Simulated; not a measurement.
# As2Fe2I2, PBE: a self-consistent calculation at fixed positions

Program: an electronic-structure code (development build), plane waves with its own PAW datasets. The cell is a known structure type with other elements put in, then strained and with its atoms displaced. It was generated, and needn't be a real material.

## Input

Lengths are in Å, energies in eV and positions fractional. Keys for the starting density, mixing and convergence are left out.

```yaml
crystal:
  lattice:
    - [4.361087, 0.060818, 0.020332]
    - [0.060818, 4.574739, 0.062032]
    - [0.037263, 0.113687, 8.109029]
  atoms:
    - { symbol: As, position: [0.012596, 0.49922, 0.195204] }
    - { symbol: As, position: [0.486357, 0.004557, 0.81719] }
    - { symbol: Fe, position: [0.021329, 0.020374, 0.998428] }
    - { symbol: Fe, position: [0.489359, 0.49075, 0.992186] }
    - { symbol: I, position: [0.014847, 0.481381, 0.620707] }
    - { symbol: I, position: [0.53453, 0.010584, 0.357934] }
kpoints:
  mp_grid: { grid: [4, 4, 3], shift: [0.0, 0.0, 0.0] }
magnetization:
  spin_polarized: false
scf:
  occupations: { method: fermi_dirac }
  lower_state_search: "off"
hamiltonian:
  pseudopotentials: { kind: paw }
  xc: pbe
basis:
  ecutwfc: 420
```

## Result

- Free energy: -33694.4769 eV per cell, -5615.7462 eV per atom (its zero depends on the PAW datasets)
- Energy extrapolated to zero smearing: -33694.2432 eV per cell
- Valence electrons: 96
- k-points at the start of the run: 26
- Spin: not polarised

Electrons near each atom are the smooth valence density's integral over a sphere (radii in Å: As 1.40, Fe 1.40, I 1.40). The spheres may overlap, only waves up to 11 Å⁻¹ are summed, and the values aren't ionic charges.

| Atom | Electrons |
|---|---|
| As 1 | 13.67 |
| As 2 | 13.77 |
| Fe 3 | 15.14 |
| Fe 4 | 15.12 |
| I 5 | 14.95 |
| I 6 | 14.94 |

Long-wave Fourier components of the smooth valence density, as its integral over the cell times exp(-iG·r), in electrons:

| h k l | d, Å | Re | Im |
|---|---|---|---|
| 0 0 1 | 8.107 | 19.5 | -0.91 |
| 0 1 0 | 4.572 | -0.03 | -5.37 |
| 1 0 0 | 4.360 | 0.15 | -3.13 |
| 0 0 2 | 4.053 | 7.29 | 2.56 |
| 0 1 1 | 4.030 | 2.63 | 2.00 |
| 0 1 -1 | 3.937 | 1.30 | -4.06 |
| 1 0 1 | 3.854 | 0.66 | -8.28 |
| 1 0 -1 | 3.826 | -5.12 | 0.02 |
| 1 1 0 | 3.199 | -18.5 | 1.30 |
| 1 -1 0 | 3.114 | -17.5 | 3.44 |
| 0 1 2 | 3.075 | -1.93 | 31.6 |
| 1 1 1 | 3.002 | 31.7 | -1.58 |
| 0 1 -2 | 2.993 | -1.40 | -34.6 |
| 1 0 2 | 2.982 | -1.25 | -35.8 |

This state isn't known to be the ground state.
